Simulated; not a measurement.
# Si2ErPd2, a composed functional: a self-consistent calculation at fixed positions

Program: an electronic-structure code (development build), plane waves with its own PAW datasets. The cell is strained, with displaced atoms. It was generated, and needn't be a real material.

## Input

Lengths are in Å, energies in eV and positions fractional. Keys for the starting density, mixing and convergence are left out.

```yaml
crystal:
  lattice:
    - [-0.070893, 4.146916, 0.050123]
    - [4.14924, -0.070893, -0.03682]
    - [2.083729, 1.977358, -4.993758]
  atoms:
    - { symbol: Si, position: [0.335491, 0.384289, 0.277757] }
    - { symbol: Si, position: [0.64792, 0.59937, 0.784876] }
    - { symbol: Er, position: [0.001621, 0.091239, 0.962123] }
    - { symbol: Pd, position: [0.735378, 0.241847, 0.515624] }
    - { symbol: Pd, position: [0.198194, 0.741372, 0.503451] }
kpoints:
  mp_grid: { grid: [5, 5, 4], shift: [0.0, 0.0, 0.5] }
magnetization:
  spin_polarized: false
scf:
  occupations: { method: fermi_dirac }
  lower_state_search: "off"
hamiltonian:
  pseudopotentials: { kind: paw }
  xc:
    exchange: { pbe: { weight: 1.0, kappa: 0.583, mu: 0.2132 } }
    correlation: { pbe: { weight: 1.0, beta: 0.0658 } }
basis:
  ecutwfc: 420
```

## Result

- Free energy: -27266.3350 eV per cell, -5453.2670 eV per atom (its zero depends on the PAW datasets)
- Energy extrapolated to zero smearing: -27266.0370 eV per cell
- Valence electrons: 66
- k-points at the start of the run: 50
- Spin: not polarised

Electrons near each atom are the smooth valence density's integral over a sphere (radii in Å: Si 1.40, Er 1.40, Pd 1.40). The spheres may overlap, only waves up to 11 Å⁻¹ are summed, and the values aren't ionic charges.

| Atom | Electrons |
|---|---|
| Si 1 | 3.79 |
| Si 2 | 3.77 |
| Er 3 | 20.05 |
| Pd 4 | 17.60 |
| Pd 5 | 17.69 |

Long-wave Fourier components of the smooth valence density, as the integral over the cell of the density times exp(-iG·r), in electrons:

| h k l | d, Å | Re | Im |
|---|---|---|---|
| 0 0 1 | 4.999 | -12.3 | 6.17 |
| 1 0 0 | 3.861 | 17.8 | 0.41 |
| 0 1 1 | 3.854 | 14.5 | -5.20 |
| 0 1 0 | 3.807 | 11.0 | -9.20 |
| 1 0 1 | 3.797 | 8.94 | 3.57 |
| 1 -1 0 | 2.982 | -8.53 | 4.14 |
| 1 1 1 | 2.883 | -6.64 | -9.47 |
| 1 0 -1 | 2.628 | 12.3 | -3.44 |
| 0 1 2 | 2.620 | 12.5 | -1.51 |
| 1 -1 -1 | 2.595 | 31.9 | 8.48 |
| 0 1 -1 | 2.576 | 8.92 | -9.38 |
| 1 0 2 | 2.567 | 16.0 | 5.97 |
| 1 -1 1 | 2.529 | 28.8 | 11.0 |
| 1 1 0 | 2.502 | 29.3 | -1.95 |

This state isn't known to be the ground state. Spin polarisation was switched off, and a magnetic state may lie much lower.
